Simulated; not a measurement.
# Cs2Y2Zn2Te6, r2SCAN: a self-consistent calculation at fixed positions

Program: an electronic-structure code (development build), plane waves with its own PAW datasets. The cell is a slab in vacuum. It was generated, and needn't be a real material.

## Input

Lengths are in Å, energies in eV and positions fractional. Keys for the starting density, mixing and convergence are left out.

```yaml
crystal:
  lattice:
    - [8.807796, 0.0, 0.0]
    - [0.355013, 11.728609, 0.0]
    - [0.0, 0.0, 20.51167316]
  atoms:
    - { symbol: Cs, position: [0.6285, 0.758011, 0.58560182] }
    - { symbol: Cs, position: [0.538361, 0.25575, 0.48275232] }
    - { symbol: "Y", position: [0.021694, 0.00083, 0.42877033] }
    - { symbol: "Y", position: [0.020102, 0.499146, 0.42973655] }
    - { symbol: Zn, position: [0.159678, 0.757718, 0.52782813] }
    - { symbol: Zn, position: [0.011364, 0.25319, 0.54245424] }
    - { symbol: Te, position: [0.312539, 0.949622, 0.50862741] }
    - { symbol: Te, position: [0.858145, 0.44683, 0.55932561] }
    - { symbol: Te, position: [0.857851, 0.064207, 0.55977887] }
    - { symbol: Te, position: [0.317078, 0.557638, 0.50700108] }
    - { symbol: Te, position: [0.907261, 0.75105, 0.44125799] }
    - { symbol: Te, position: [0.131466, 0.253008, 0.41439818] }
kpoints:
  mp_grid: { grid: [2, 2, 1], shift: [0.0, 0.5, 0.0] }
magnetization:
  spin_polarized: false
scf:
  occupations: { method: fermi_dirac }
  lower_state_search: "off"
hamiltonian:
  pseudopotentials: { kind: paw }
  xc: r2scan
efield:
  axis: 3
  dipole_correction: true
basis:
  ecutwfc: 500
```

## Result

- Free energy: -67720.8463 eV per cell, -5643.4039 eV per atom (its zero depends on the PAW datasets)
- Energy extrapolated to zero smearing: -67720.8460 eV per cell
- Valence electrons: 160
- k-points at the start of the run: 2
- Spin: not polarised

Electrons near each atom are the smooth valence density's integral over a sphere (radii in Å: Cs 1.40, Y 1.40, Zn 1.40, Te 1.40). The spheres may overlap, only waves up to 11 Å⁻¹ are summed, and the values aren't ionic charges.

| Atom | Electrons |
|---|---|
| Cs 1 | 6.67 |
| Cs 2 | 6.68 |
| Y 3 | 8.67 |
| Y 4 | 8.69 |
| Zn 5 | 10.96 |
| Zn 6 | 11.02 |
| Te 7 | 14.11 |
| Te 8 | 14.12 |
| Te 9 | 14.11 |
| Te 10 | 14.09 |
| Te 11 | 14.14 |
| Te 12 | 14.16 |

Long-wave Fourier components of the smooth valence density, as its integral over the cell times exp(-iG·r), in electrons:

| h k l | d, Å | Re | Im |
|---|---|---|---|
| 0 0 1 | 20.512 | -148 | -1.08 |
| 0 1 0 | 11.729 | 0.06 | -1.01 |
| 0 0 2 | 10.256 | 117 | 0.25 |
| 0 1 1 | 10.182 | -2.52 | 0.24 |
| 0 1 -1 | 10.182 | 2.46 | -0.52 |
| 1 0 0 | 8.804 | 53.5 | -12.7 |
| 1 0 1 | 8.090 | -59.4 | 4.53 |
| 1 0 -1 | 8.090 | -36.3 | 22.6 |
| 0 1 2 | 7.721 | 2.71 | 2.49 |
| 0 1 -2 | 7.721 | -2.81 | 3.82 |
| 1 1 0 | 7.146 | 3.51 | -12.1 |
| 1 -1 0 | 6.941 | -3.57 | 10.7 |
| 0 0 3 | 6.837 | -74.8 | 3.42 |
| 1 1 1 | 6.748 | 1.38 | 20.3 |

This state isn't known to be the ground state.
